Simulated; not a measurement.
# Ga4La2, r2SCAN0: a self-consistent calculation at fixed positions

Program: an electronic-structure code (development build), plane waves with its own PAW datasets. The cell is a known structure type with other elements put in, at an estimated volume. It was generated, and needn't be a real material.

## Input

Lengths are in Å, energies in eV and positions fractional. Keys for the starting density, mixing and convergence are left out.

```yaml
crystal:
  lattice:
    - [0.0, 4.122544, 4.122544]
    - [4.122544, 0.0, 4.122544]
    - [4.122544, 4.122544, 0.0]
  atoms:
    - { symbol: Ga, position: [0.625, 0.625, 0.625] }
    - { symbol: Ga, position: [0.125, 0.625, 0.625] }
    - { symbol: Ga, position: [0.625, 0.625, 0.125] }
    - { symbol: Ga, position: [0.625, 0.125, 0.625] }
    - { symbol: La, position: [0.0, 0.0, 0.0] }
    - { symbol: La, position: [0.25, 0.25, 0.25] }
kpoints:
  mp_grid: { grid: [2, 2, 2], shift: [0, 0, 0] }
magnetization:
  spin_polarized: false
scf:
  occupations: { method: fermi_dirac }
hamiltonian:
  pseudopotentials: { kind: paw }
  xc: r2scan0
basis:
  ecutwfc: 500
```

## Result

The hybrid ran on the mesh above. Its free energy and density were then corrected to a 4×4×4 mesh, by adding the change that an r2SCAN run showed between the two meshes.

- Free energy: -27689.5052 eV per cell, -4614.9175 eV per atom (its zero depends on the PAW datasets)
- Valence electrons: 74
- k-points at the start of the run: 3
- Spin: not polarised

Electrons near each atom are the smooth valence density's integral over a sphere (radii in Å: Ga 1.40, La 1.40). The spheres may overlap, only waves up to 11 Å⁻¹ are summed, and the values aren't ionic charges.

| Atom | Electrons |
|---|---|
| Ga 1 | 11.94 |
| Ga 2 | 11.94 |
| Ga 3 | 11.94 |
| Ga 4 | 11.94 |
| La 5 | 8.14 |
| La 6 | 8.14 |

Long-wave Fourier components of the smooth valence density, as the integral over the cell of the density times exp(-iG·r), in electrons:

| h k l | d, Å | Re | Im |
|---|---|---|---|
| 0 0 1 | 4.760 | -8.66 | 8.66 |
| 0 1 0 | 4.760 | -8.66 | 8.66 |
| 1 0 0 | 4.760 | -8.66 | 8.66 |
| 1 1 1 | 4.760 | -8.66 | -8.66 |
| 0 1 -1 | 2.915 | 7.26 | 0.00 |
| 1 0 -1 | 2.915 | 7.26 | 0.00 |
| 1 1 2 | 2.915 | 7.26 | 0.00 |
| 1 2 1 | 2.915 | 7.26 | 0.00 |
| 1 -1 0 | 2.915 | 7.26 | 0.00 |
| 2 1 1 | 2.915 | 7.26 | 0.00 |
| 0 1 2 | 2.486 | 14.2 | 14.2 |
| 0 2 1 | 2.486 | 14.2 | 14.2 |
| 1 0 2 | 2.486 | 14.2 | 14.2 |
| 1 1 -1 | 2.486 | 14.2 | -14.2 |

This state isn't known to be the ground state.
